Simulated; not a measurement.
# I2O2Cl2, r2SCAN: a self-consistent calculation at fixed positions

Program: an electronic-structure code (development build), plane waves with its own PAW datasets. The cell is a known structure type with other elements put in, at an estimated volume. It was generated, and needn't be a real material.

## Input

Lengths are in Å, energies in eV and positions fractional. Keys for the starting density, mixing and convergence are left out.

```yaml
crystal:
  lattice:
    - [3.951555, 0.0, 0.0]
    - [0.0, 3.524096, 0.0]
    - [0.0, 0.0, 8.440849]
  atoms:
    - { symbol: I, position: [0.0, 0.5, 0.113] }
    - { symbol: I, position: [0.5, 0.0, 0.887] }
    - { symbol: O, position: [0.0, 0.0, 0.98] }
    - { symbol: O, position: [0.5, 0.5, 0.02] }
    - { symbol: Cl, position: [0.0, 0.0, 0.336] }
    - { symbol: Cl, position: [0.5, 0.5, 0.664] }
kpoints:
  mp_grid: { grid: [5, 5, 2], shift: [0.5, 0.5, 0.5] }
magnetization:
  spin_polarized: false
scf:
  occupations: { method: fermi_dirac, width: 0.0387 }
  lower_state_search: "off"
hamiltonian:
  pseudopotentials: { kind: paw }
  xc: r2scan
basis:
  ecutwfc: 500
```

## Result

- Free energy: -18348.0306 eV per cell, -3058.0051 eV per atom (its zero depends on the PAW datasets)
- Energy extrapolated to zero smearing: -18348.0197 eV per cell
- Valence electrons: 60
- k-points at the start of the run: 9
- Spin: not polarised

Electrons near each atom are the smooth valence density's integral over a sphere (radii in Å: I 1.40, O 0.95, Cl 1.28). The spheres may overlap, only waves up to 11 Å⁻¹ are summed, and the values aren't ionic charges.

| Atom | Electrons |
|---|---|
| I 1 | 15.36 |
| I 2 | 15.36 |
| O 3 | 5.83 |
| O 4 | 5.83 |
| Cl 5 | 6.23 |
| Cl 6 | 6.23 |

Long-wave Fourier components of the smooth valence density, as its integral over the cell times exp(-iG·r), in electrons:

| h k l | d, Å | Re | Im |
|---|---|---|---|
| 0 0 1 | 8.441 | 28.3 | 0.00 |
| 0 0 2 | 4.220 | 9.02 | 0.00 |
| 1 0 1 | 3.579 | 0.00 | -20.9 |
| 1 0 -1 | 3.579 | 0.00 | 20.9 |
| 0 1 1 | 3.252 | 0.00 | 8.34 |
| 0 1 -1 | 3.252 | 0.00 | -8.34 |
| 1 0 2 | 2.885 | 0.00 | -11.1 |
| 1 0 -2 | 2.885 | 0.00 | 11.1 |
| 0 0 3 | 2.814 | 4.30 | 0.00 |
| 0 1 2 | 2.705 | 0.00 | 25.3 |
| 0 1 -2 | 2.705 | 0.00 | -25.3 |
| 1 1 0 | 2.630 | -4.18 | 0.00 |
| 1 -1 0 | 2.630 | -4.18 | 0.00 |
| 1 1 1 | 2.511 | -7.81 | 0.00 |

This state isn't known to be the ground state.
